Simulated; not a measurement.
# K4Pb2Cd2, a composed functional: a self-consistent calculation at fixed positions

Program: an electronic-structure code (development build), plane waves with its own PAW datasets. The cell is strained, with displaced atoms. It was generated, and needn't be a real material.

## Input

Lengths are in Å, energies in eV and positions fractional. Keys for the starting density, mixing and convergence are left out.

```yaml
crystal:
  lattice:
    - [-6.582342, -0.177472, 0.045598]
    - [-0.156871, -4.275494, 5.501782]
    - [0.079521, 4.201761, 5.443886]
  atoms:
    - { symbol: K, position: [0.75102, 0.313483, 0.007071] }
    - { symbol: K, position: [0.240684, 0.039238, 0.291374] }
    - { symbol: K, position: [0.751725, 0.941735, 0.699388] }
    - { symbol: K, position: [0.259274, 0.698585, 0.94709] }
    - { symbol: Pb, position: [0.744887, 0.786127, 0.230111] }
    - { symbol: Pb, position: [0.26857, 0.214262, 0.758442] }
    - { symbol: Cd, position: [0.980449, 0.492204, 0.491121] }
    - { symbol: Cd, position: [0.524975, 0.485671, 0.508568] }
kpoints:
  mp_grid: { grid: [3, 3, 3], shift: [0.5, 0.0, 0.5] }
magnetization:
  spin_polarized: false
scf:
  occupations: { method: fermi_dirac }
  lower_state_search: "off"
hamiltonian:
  pseudopotentials: { kind: paw }
  xc:
    exchange: { pbe: { weight: 1.0, kappa: 0.66, mu: 0.242 } }
    correlation: lda
basis:
  ecutwfc: 420
```

## Result

- Free energy: -46962.1105 eV per cell, -5870.2638 eV per atom (its zero depends on the PAW datasets)
- Energy extrapolated to zero smearing: -46962.0947 eV per cell
- Valence electrons: 104
- k-points at the start of the run: 14
- Spin: not polarised

Electrons near each atom are the smooth valence density's integral over a sphere (radii in Å: K 1.40, Pb 1.40, Cd 1.40). The spheres may overlap, only waves up to 11 Å⁻¹ are summed, and the values aren't ionic charges.

| Atom | Electrons |
|---|---|
| K 1 | 7.84 |
| K 2 | 7.84 |
| K 3 | 7.84 |
| K 4 | 7.83 |
| Pb 5 | 12.16 |
| Pb 6 | 12.14 |
| Cd 7 | 18.78 |
| Cd 8 | 18.75 |

Long-wave Fourier components of the smooth valence density, as its integral over the cell times exp(-iG·r), in electrons:

| h k l | d, Å | Re | Im |
|---|---|---|---|
| 0 1 0 | 6.739 | -21.8 | -1.48 |
| 0 0 1 | 6.655 | -23.8 | 2.07 |
| 1 0 0 | 6.574 | -1.62 | 5.15 |
| 0 1 1 | 5.472 | 42.2 | 1.74 |
| 1 1 0 | 4.833 | -12.2 | -4.31 |
| 1 0 -1 | 4.761 | -11.6 | -0.73 |
| 1 0 1 | 4.598 | 10.1 | -7.03 |
| 1 -1 0 | 4.589 | 11.9 | -6.36 |
| 1 1 1 | 4.234 | 1.21 | 5.16 |
| 0 1 -1 | 4.234 | 10.8 | 3.35 |
| 1 -1 -1 | 4.178 | -4.17 | 4.49 |
| 1 1 -1 | 3.651 | 18.7 | 0.45 |
| 1 -1 1 | 3.474 | -15.3 | 4.65 |
| 0 2 0 | 3.370 | 14.3 | 5.77 |

This state isn't known to be the ground state.
